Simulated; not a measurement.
# Am2O4, revPBE +U: a self-consistent calculation at fixed positions

Program: an electronic-structure code (development build), plane waves with its own PAW datasets. The cell matches entry 9008998 of the Crystallography Open Database, at 1.008 times its volume per atom.

## Input

Lengths are in Å, energies in eV and positions fractional. Keys for the starting density, mixing and convergence are left out.

```yaml
crystal:
  lattice:
    - [0.0, 2.694937, 2.694937]
    - [2.694937, 0.0, 2.694937]
    - [5.389874, 5.389874, 0.0]
  atoms:
    - { symbol: Am, position: [0.0, 0.0, 0.0], spin: 6.0 }
    - { symbol: Am, position: [0.0, 0.0, 0.5], spin: 6.0 }
    - { symbol: O, position: [0.25, 0.25, 0.125] }
    - { symbol: O, position: [0.25, 0.25, 0.625] }
    - { symbol: O, position: [0.75, 0.75, 0.375] }
    - { symbol: O, position: [0.75, 0.75, 0.875] }
kpoints:
  mp_grid: { grid: [6, 6, 3], shift: [0.0, 0.0, 0.0] }
magnetization:
  spin_polarized: true
scf:
  occupations: { method: fermi_dirac }
hamiltonian:
  pseudopotentials: { kind: paw }
  xc: revpbe
  hubbard:
    projectors: all-electron-ortho-atomic
    sites: [{ species: Am, l: f, u_eff: 3.71 }]
    double_counting: amf
basis:
  ecutwfc: 420
```

## Result

- Free energy: -33546.2312 eV per cell, -5591.0385 eV per atom (its zero depends on the PAW datasets)
- Energy extrapolated to zero smearing: -33546.2309 eV per cell
- Valence electrons: 58
- k-points at the start of the run: 56 (the crystal's symmetry wasn't imposed)
- Spin: collinear
- Total spin moment of the cell: about 2.0 μB

Electrons near each atom are the smooth valence density's integral over a sphere (radii in Å: Am 1.40, O 0.95). The spheres may overlap, only waves up to 11 Å⁻¹ are summed, and the values aren't ionic charges. The spin moments are the program's own, from other spheres that don't overlap.

| Atom | Electrons | Spin moment, μB |
|---|---|---|
| Am 1 | 14.33 | 0.86 |
| Am 2 | 14.33 | 0.85 |
| O 3 | 5.73 | 0.03 |
| O 4 | 5.72 | 0.05 |
| O 5 | 5.72 | 0.05 |
| O 6 | 5.73 | 0.03 |

Long-wave Fourier components of the smooth valence density, as the integral over the cell of the density times exp(-iG·r), in electrons:

| h k l | d, Å | Re | Im |
|---|---|---|---|
| 1 0 1 | 3.250 | -0.02 | 0.00 |
| 1 1 1 | 3.250 | 0.02 | 0.00 |
| 0 1 0 | 3.112 | 17.7 | 0.00 |
| 0 0 2 | 3.112 | 17.7 | 0.00 |
| 1 0 0 | 3.112 | 17.7 | 0.00 |
| 1 1 2 | 3.112 | 17.7 | 0.00 |
| 0 1 2 | 2.695 | -1.98 | 0.00 |
| 1 0 2 | 2.695 | -1.96 | 0.00 |
| 1 1 0 | 2.695 | -1.97 | 0.00 |
| 1 0 -1 | 2.473 | 0.03 | 0.00 |
| 1 0 3 | 2.075 | -0.03 | 0.00 |
| 1 1 4 | 1.906 | 19.4 | 0.00 |
| 1 -1 0 | 1.906 | 19.4 | 0.00 |
| 0 1 -2 | 1.906 | 19.4 | 0.00 |

A later search on this cell and these settings reached a lower state, so the state above isn't the ground state. An open f shell has many self-consistent states, and a run often ends in a higher one.
